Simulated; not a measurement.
# KNiIn9, PBE: a self-consistent calculation at fixed positions

Program: an electronic-structure code (development build), plane waves with its own PAW datasets. The cell is a crystal's, with a point defect. It was generated, and needn't be a real material.

## Input

Lengths are in Å, energies in eV and positions fractional. Keys for the starting density, mixing and convergence are left out.

```yaml
crystal:
  lattice:
    - [4.34033, 7.692691, -0.156199]
    - [-4.61766, 7.852808, -0.170156]
    - [0.006726, -0.090795, 4.27558]
  atoms:
    - { symbol: K, position: [0.989217, 0.003708, 0.014823] }
    - { symbol: Ni, position: [0.329072, 0.329257, 0.037672] }
    - { symbol: In, position: [0.212143, 0.199213, 0.529445] }
    - { symbol: In, position: [0.775567, 0.439947, 0.509612] }
    - { symbol: In, position: [0.586271, 0.19174, 0.493244] }
    - { symbol: In, position: [0.790265, 0.799917, 0.509175] }
    - { symbol: In, position: [0.188482, 0.609078, 0.492991] }
    - { symbol: In, position: [0.413887, 0.796276, 0.477918] }
    - { symbol: In, position: [0.990126, 0.512337, 0.025062] }
    - { symbol: In, position: [0.506943, 0.507727, 0.987667] }
    - { symbol: In, position: [0.49693, 0.0041, 0.011681] }
kpoints:
  mp_grid: { grid: [3, 3, 4], shift: [0.5, 0.0, 0.0] }
magnetization:
  spin_polarized: false
scf:
  occupations: { method: fermi_dirac }
  lower_state_search: "off"
hamiltonian:
  pseudopotentials: { kind: paw }
  xc: pbe
basis:
  ecutwfc: 420
```

## Result

- Free energy: -57758.5598 eV per cell, -5250.7782 eV per atom (its zero depends on the PAW datasets)
- Energy extrapolated to zero smearing: -57758.4786 eV per cell
- Valence electrons: 144
- k-points at the start of the run: 19
- Spin: not polarised

Electrons near each atom are the smooth valence density's integral over a sphere (radii in Å: K 1.40, Ni 1.38, In 1.40). The spheres may overlap, only waves up to 11 Å⁻¹ are summed, and the values aren't ionic charges.

| Atom | Electrons |
|---|---|
| K 1 | 7.82 |
| Ni 2 | 17.53 |
| In 3 | 11.41 |
| In 4 | 11.41 |
| In 5 | 11.43 |
| In 6 | 11.42 |
| In 7 | 11.39 |
| In 8 | 11.40 |
| In 9 | 11.47 |
| In 10 | 11.42 |
| In 11 | 11.50 |

Long-wave Fourier components of the smooth valence density, as its integral over the cell times exp(-iG·r), in electrons:

| h k l | d, Å | Re | Im |
|---|---|---|---|
| 0 1 0 | 7.879 | -17.2 | -10.7 |
| 1 1 0 | 7.764 | -22.2 | 14.0 |
| 1 0 0 | 7.640 | -20.1 | -12.9 |
| 1 2 0 | 4.552 | 3.03 | 6.42 |
| 1 -1 0 | 4.477 | 3.42 | -4.54 |
| 2 1 0 | 4.413 | 4.37 | 4.05 |
| 0 0 1 | 4.273 | -7.29 | -4.98 |
| 0 2 0 | 3.939 | 4.38 | 5.80 |
| 2 2 0 | 3.882 | 2.54 | -15.3 |
| 2 0 0 | 3.820 | 2.14 | 10.9 |
| 1 1 -1 | 3.812 | -8.01 | 9.76 |
| 0 1 -1 | 3.793 | -5.23 | -15.9 |
| 1 0 -1 | 3.760 | -0.67 | -13.8 |
| 0 1 1 | 3.720 | -6.60 | -13.4 |

This state isn't known to be the ground state.
